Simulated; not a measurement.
# H11B2Rb2, r2SCAN: a self-consistent calculation at fixed positions

Program: an electronic-structure code (development build), plane waves with its own PAW datasets. The system is an isolated atom, molecule or cluster in a periodic box.

## Input

Lengths are in Å, energies in eV and positions fractional. Keys for the starting density, mixing and convergence are left out.

```yaml
crystal:
  lattice:
    - [13.11886, 0.0, 0.0]
    - [0.0, 13.476092, 0.0]
    - [0.0, 0.0, 13.58276]
  atoms:
    - { symbol: H, position: [0.534318284, 0.355379315, 0.301828843] }
    - { symbol: B, position: [0.451248261, 0.462951435, 0.473480936] }
    - { symbol: H, position: [0.426758243, 0.529397346, 0.429122757] }
    - { symbol: H, position: [0.521067672, 0.485511813, 0.512085006] }
    - { symbol: H, position: [0.461979323, 0.404837969, 0.425512996] }
    - { symbol: H, position: [0.387893439, 0.445901391, 0.525247544] }
    - { symbol: H, position: [0.608218264, 0.65946576, 0.415757964] }
    - { symbol: H, position: [0.529270239, 0.695782082, 0.52152694] }
    - { symbol: B, position: [0.634620457, 0.367667401, 0.644165913] }
    - { symbol: H, position: [0.618113379, 0.432728322, 0.599831394] }
    - { symbol: H, position: [0.64842653, 0.304217918, 0.595446059] }
    - { symbol: H, position: [0.579631184, 0.345560009, 0.698171157] }
    - { symbol: Rb, position: [0.687498082, 0.502454474, 0.447399983] }
    - { symbol: H, position: [0.312501918, 0.494384553, 0.633402144] }
    - { symbol: Rb, position: [0.544647565, 0.588375342, 0.666723536] }
kpoints:
  mp_grid: { grid: [1, 1, 1], shift: [0.0, 0.0, 0.0] }
magnetization:
  spin_polarized: false
scf:
  occupations: { method: gaussian, width: 0.0333 }
  lower_state_search: "off"
hamiltonian:
  pseudopotentials: { kind: paw }
  xc: r2scan
total_charge: 1
basis:
  ecutwfc: 500
```

## Result

- Free energy: -7028.6930 eV per cell, -468.5795 eV per atom (its zero depends on the PAW datasets)
- Energy extrapolated to zero smearing: -7028.6865 eV per cell
- Valence electrons: 34
- k-points at the start of the run: 1
- Spin: not polarised

Electrons near each atom are the smooth valence density's integral over a sphere (radii in Å: H 0.66, B 1.15, Rb 1.40). The spheres may overlap, only waves up to 11 Å⁻¹ are summed, and the values aren't ionic charges.

| Atom | Electrons |
|---|---|
| H 1 | 0.43 |
| B 2 | 4.09 |
| H 3 | 0.84 |
| H 4 | 0.91 |
| H 5 | 0.88 |
| H 6 | 0.79 |
| H 7 | 0.45 |
| H 8 | 0.44 |
| B 9 | 3.52 |
| H 10 | 0.91 |
| H 11 | 0.87 |
| H 12 | 0.89 |
| Rb 13 | 7.47 |
| H 14 | 0.43 |
| Rb 15 | 7.46 |

Long-wave Fourier components of the smooth valence density, as its integral over the cell times exp(-iG·r), in electrons:

| h k l | d, Å | Re | Im |
|---|---|---|---|
| 0 0 1 | 13.583 | -25.1 | 6.82 |
| 0 1 0 | 13.476 | -27.8 | -0.45 |
| 1 0 0 | 13.119 | -24.6 | 11.5 |
| 0 1 1 | 9.566 | 19.9 | -4.25 |
| 0 1 -1 | 9.566 | 22.0 | 5.18 |
| 1 0 1 | 9.436 | 15.8 | -15.0 |
| 1 0 -1 | 9.436 | 19.0 | -2.17 |
| 1 1 0 | 9.400 | 20.3 | -9.47 |
| 1 -1 0 | 9.400 | 19.1 | -8.56 |
| 1 1 1 | 7.730 | -12.1 | 13.1 |
| 1 1 -1 | 7.730 | -16.6 | 1.12 |
| 1 -1 1 | 7.730 | -15.3 | 10.4 |
| 1 -1 -1 | 7.730 | -12.7 | 3.17 |
| 0 0 2 | 6.791 | 7.75 | -4.46 |

This state isn't known to be the ground state.
